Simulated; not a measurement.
# InGaTe3, r2SCAN: a self-consistent calculation at fixed positions

Program: an electronic-structure code (development build), plane waves with its own PAW datasets. The cell is a known structure type with other elements put in, at an estimated volume, with no exact symmetry. It was generated, and needn't be a real material.

## Input

Lengths are in Å, energies in eV and positions fractional. Keys for the starting density, mixing and convergence are left out.

```yaml
crystal:
  lattice:
    - [3.32579865, 6.18478565, -0.32610032]
    - [-3.51338446, 6.29308815, -0.12141066]
    - [-0.2064057, -0.26053523, 7.14145783]
  atoms:
    - { symbol: In, position: [0.334242, 0.354733, 0.49979] }
    - { symbol: Ga, position: [0.0028, 0.030891, 0.34272] }
    - { symbol: Te, position: [0.006851, 0.645235, 0.256314] }
    - { symbol: Te, position: [0.350924, 0.983656, 0.234147] }
    - { symbol: Te, position: [0.646103, 0.347504, 0.216903] }
kpoints:
  mp_grid: { grid: [3, 3, 3], shift: [0.0, 0.0, 0.0] }
magnetization:
  spin_polarized: false
scf:
  occupations: { method: tetrahedron }
  lower_state_search: "off"
hamiltonian:
  pseudopotentials: { kind: paw }
  xc: r2scan
basis:
  ecutwfc: 500
```

## Result

- Free energy: -30385.0710 eV per cell, -6077.0142 eV per atom (its zero depends on the PAW datasets)
- Valence electrons: 74
- k-points at the start of the run: 14
- Spin: not polarised

Electrons near each atom are the smooth valence density's integral over a sphere (radii in Å: In 1.40, Ga 1.40, Te 1.40). The spheres may overlap, only waves up to 11 Å⁻¹ are summed, and the values aren't ionic charges.

| Atom | Electrons |
|---|---|
| In 1 | 11.35 |
| Ga 2 | 12.03 |
| Te 3 | 14.05 |
| Te 4 | 14.04 |
| Te 5 | 14.06 |

Long-wave Fourier components of the smooth valence density, as its integral over the cell times exp(-iG·r), in electrons:

| h k l | d, Å | Re | Im |
|---|---|---|---|
| 0 0 1 | 7.118 | -14.2 | -52.6 |
| 1 1 0 | 6.224 | 5.97 | 7.78 |
| 0 1 0 | 6.074 | 1.96 | -9.89 |
| 1 0 0 | 5.902 | 3.17 | -10.3 |
| 1 1 -1 | 4.866 | 2.20 | -1.89 |
| 1 0 -1 | 4.751 | -2.58 | 16.6 |
| 0 1 1 | 4.662 | -0.23 | 0.04 |
| 0 1 -1 | 4.580 | 0.95 | 13.1 |
| 1 1 1 | 4.523 | -1.74 | -16.8 |
| 1 0 1 | 4.360 | -4.55 | 2.75 |
| 1 2 0 | 3.601 | 3.90 | -35.5 |
| 0 0 2 | 3.559 | -26.3 | 3.70 |
| 2 1 0 | 3.493 | 1.21 | 23.3 |
| 1 -1 0 | 3.414 | 0.86 | -22.9 |

This state isn't known to be the ground state.
